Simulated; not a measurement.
# GeCs2F6, a composed functional: a self-consistent calculation at fixed positions

Program: an electronic-structure code (development build), plane waves with its own PAW datasets. The cell is a known structure type with other elements put in, at an estimated volume, with no exact symmetry. It was generated, and needn't be a real material.

## Input

Lengths are in Å, energies in eV and positions fractional. Keys for the starting density, mixing and convergence are left out.

```yaml
crystal:
  lattice:
    - [-0.07565307, 4.47228612, 4.47135816]
    - [4.50946872, -0.20269864, 4.59840474]
    - [4.515888, 4.60575198, -0.20911893]
  atoms:
    - { symbol: Ge, position: [0.007556, 0.989581, 0.033223] }
    - { symbol: Cs, position: [0.238801, 0.239181, 0.238559] }
    - { symbol: Cs, position: [0.748129, 0.751244, 0.754555] }
    - { symbol: F, position: [0.783837, 0.221616, 0.208025] }
    - { symbol: F, position: [0.188617, 0.788439, 0.239642] }
    - { symbol: F, position: [0.164045, 0.806236, 0.812638] }
    - { symbol: F, position: [0.802891, 0.214088, 0.79407] }
    - { symbol: F, position: [0.180055, 0.194541, 0.812088] }
    - { symbol: F, position: [0.78887, 0.780346, 0.220124] }
kpoints:
  mp_grid: { grid: [4, 4, 4], shift: [0.0, 0.5, 0.0] }
magnetization:
  spin_polarized: false
scf:
  occupations: { method: fermi_dirac }
  lower_state_search: "off"
hamiltonian:
  pseudopotentials: { kind: paw }
  xc: { exchange: slater, correlation: pbe }
basis:
  ecutwfc: 420
```

## Result

- Free energy: -19776.7856 eV per cell, -2197.4206 eV per atom (its zero depends on the PAW datasets)
- Energy extrapolated to zero smearing: -19776.7856 eV per cell
- Valence electrons: 74
- k-points at the start of the run: 32
- Spin: not polarised

Electrons near each atom are the smooth valence density's integral over a sphere (radii in Å: Ge 1.40, Cs 1.40, F 0.96). The spheres may overlap, only waves up to 11 Å⁻¹ are summed, and the values aren't ionic charges.

| Atom | Electrons |
|---|---|
| Ge 1 | 14.38 |
| Cs 2 | 6.65 |
| Cs 3 | 6.64 |
| F 4 | 6.64 |
| F 5 | 6.67 |
| F 6 | 6.65 |
| F 7 | 6.62 |
| F 8 | 6.69 |
| F 9 | 6.61 |

Long-wave Fourier components of the smooth valence density, as its integral over the cell times exp(-iG·r), in electrons:

| h k l | d, Å | Re | Im |
|---|---|---|---|
| 0 0 1 | 5.452 | 22.4 | -3.24 |
| 0 1 0 | 5.442 | 22.3 | 0.67 |
| 1 0 0 | 5.251 | 25.8 | 0.95 |
| 1 1 1 | 5.136 | 20.8 | -2.15 |
| 1 0 1 | 4.631 | 14.6 | -1.43 |
| 1 1 0 | 4.630 | 15.6 | -1.20 |
| 0 1 1 | 4.550 | 15.5 | -2.28 |
| 0 1 -1 | 3.400 | 8.35 | -0.32 |
| 1 0 -1 | 3.276 | 10.4 | -0.59 |
| 1 -1 0 | 3.272 | 9.87 | -3.40 |
| 1 1 2 | 3.220 | 7.39 | -0.83 |
| 1 2 1 | 3.215 | 8.33 | -2.13 |
| 2 1 1 | 3.161 | 9.20 | -0.43 |
| 1 1 -1 | 2.855 | 5.94 | 0.42 |

This state isn't known to be the ground state.
